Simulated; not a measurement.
# W4Nd2, a composed functional: a self-consistent calculation at fixed positions

Program: an electronic-structure code (development build), plane waves with its own PAW datasets. The cell is a known structure type with other elements put in, at an estimated volume. It was generated, and needn't be a real material.

## Input

Lengths are in Å, energies in eV and positions fractional. Keys for the starting density, mixing and convergence are left out.

```yaml
crystal:
  lattice:
    - [0.0, 3.904465, 3.904465]
    - [3.904465, 0.0, 3.904465]
    - [3.904465, 3.904465, 0.0]
  atoms:
    - { symbol: W, position: [0.625, 0.625, 0.625] }
    - { symbol: W, position: [0.125, 0.625, 0.625] }
    - { symbol: W, position: [0.625, 0.625, 0.125] }
    - { symbol: W, position: [0.625, 0.125, 0.625] }
    - { symbol: Nd, position: [0.0, 0.0, 0.0] }
    - { symbol: Nd, position: [0.25, 0.25, 0.25] }
kpoints:
  mp_grid: { grid: [4, 4, 4], shift: [0.0, 0.0, 0.0] }
magnetization:
  spin_polarized: false
scf:
  occupations: { method: fermi_dirac, width: 0.0555 }
  lower_state_search: "off"
hamiltonian:
  pseudopotentials: { kind: paw }
  xc: { exchange: rpbe, correlation: lyp }
basis:
  ecutwfc: 420
```

## Result

- Free energy: -56202.7577 eV per cell, -9367.1263 eV per atom (its zero depends on the PAW datasets)
- Energy extrapolated to zero smearing: -56202.6092 eV per cell
- Valence electrons: 84
- k-points at the start of the run: 8
- Spin: not polarised

Electrons near each atom are the smooth valence density's integral over a sphere (radii in Å: W 1.40, Nd 1.40). The spheres may overlap, only waves up to 11 Å⁻¹ are summed, and the values aren't ionic charges.

| Atom | Electrons |
|---|---|
| W 1 | 12.59 |
| W 2 | 12.59 |
| W 3 | 12.59 |
| W 4 | 12.59 |
| Nd 5 | 11.73 |
| Nd 6 | 11.73 |

Long-wave Fourier components of the smooth valence density, as its integral over the cell times exp(-iG·r), in electrons:

| h k l | d, Å | Re | Im |
|---|---|---|---|
| 0 0 1 | 4.508 | -4.96 | 4.96 |
| 0 1 0 | 4.508 | -4.96 | 4.96 |
| 1 0 0 | 4.508 | -4.96 | 4.96 |
| 1 1 1 | 4.508 | -4.96 | -4.96 |
| 0 1 -1 | 2.761 | 11.6 | 0.00 |
| 1 0 -1 | 2.761 | 11.6 | 0.00 |
| 1 1 2 | 2.761 | 11.6 | 0.00 |
| 1 2 1 | 2.761 | 11.6 | 0.00 |
| 1 -1 0 | 2.761 | 11.6 | 0.00 |
| 2 1 1 | 2.761 | 11.6 | 0.00 |
| 0 1 2 | 2.354 | 11.8 | 11.8 |
| 0 2 1 | 2.354 | 11.8 | 11.8 |
| 1 0 2 | 2.354 | 11.8 | 11.8 |
| 1 1 -1 | 2.354 | 11.8 | -11.8 |

This state isn't known to be the ground state.
